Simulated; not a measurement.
# TaC3Y, r2SCAN: a self-consistent calculation at fixed positions

Program: an electronic-structure code (development build), plane waves with its own PAW datasets. The cell is a stack of two films. It was generated, and needn't be a real material.

## Input

Lengths are in Å, energies in eV and positions fractional. Keys for the starting density, mixing and convergence are left out.

```yaml
crystal:
  lattice:
    - [3.590454, 0.008336, -0.021738]
    - [1.628427, 3.036545, -0.023547]
    - [-0.038336, -0.02901, 6.388048]
  atoms:
    - { symbol: Ta, position: [0.683149, 0.857956, 0.24192] }
    - { symbol: C, position: [0.039519, 0.146116, 0.093188] }
    - { symbol: "Y", position: [0.060157, 0.677807, 0.804952] }
    - { symbol: C, position: [0.025418, 0.110401, 0.423493] }
    - { symbol: C, position: [0.703881, 0.277872, 0.598504] }
kpoints:
  mp_grid: { grid: [6, 6, 3], shift: [0.0, 0.0, 0.0] }
magnetization:
  spin_polarized: false
scf:
  occupations: { method: methfessel_paxton, width: 0.0792 }
  lower_state_search: "off"
hamiltonian:
  pseudopotentials: { kind: paw }
  xc: r2scan
basis:
  ecutwfc: 500
```

## Result

- Free energy: -14556.7016 eV per cell, -2911.3403 eV per atom (its zero depends on the PAW datasets)
- Energy extrapolated to zero smearing: -14556.7016 eV per cell
- Valence electrons: 36
- k-points at the start of the run: 56
- Spin: not polarised

Electrons near each atom are the smooth valence density's integral over a sphere (radii in Å: Ta 1.40, C 1.06, Y 1.40). The spheres may overlap, only waves up to 11 Å⁻¹ are summed, and the values aren't ionic charges.

| Atom | Electrons |
|---|---|
| Ta 1 | 11.26 |
| C 2 | 3.78 |
| Y 3 | 9.07 |
| C 4 | 3.93 |
| C 5 | 3.87 |

Long-wave Fourier components of the smooth valence density, as its integral over the cell times exp(-iG·r), in electrons:

| h k l | d, Å | Re | Im |
|---|---|---|---|
| 0 0 1 | 6.388 | 0.56 | -3.94 |
| 0 0 2 | 3.194 | -7.98 | 0.08 |
| 1 0 0 | 3.160 | 6.58 | 5.58 |
| 0 1 0 | 3.033 | 4.76 | 4.17 |
| 1 1 0 | 3.018 | -1.86 | 3.30 |
| 1 0 -1 | 2.840 | -3.55 | -6.29 |
| 1 0 1 | 2.825 | 7.47 | 2.12 |
| 0 1 -1 | 2.749 | -0.88 | 10.5 |
| 1 1 -1 | 2.744 | 2.28 | -4.30 |
| 0 1 1 | 2.730 | -0.28 | -4.26 |
| 1 1 1 | 2.713 | -7.43 | 6.54 |
| 1 0 -2 | 2.253 | -2.05 | -5.48 |
| 1 0 2 | 2.239 | 3.05 | -0.25 |
| 1 1 -2 | 2.210 | 7.61 | -3.98 |

This state isn't known to be the ground state.
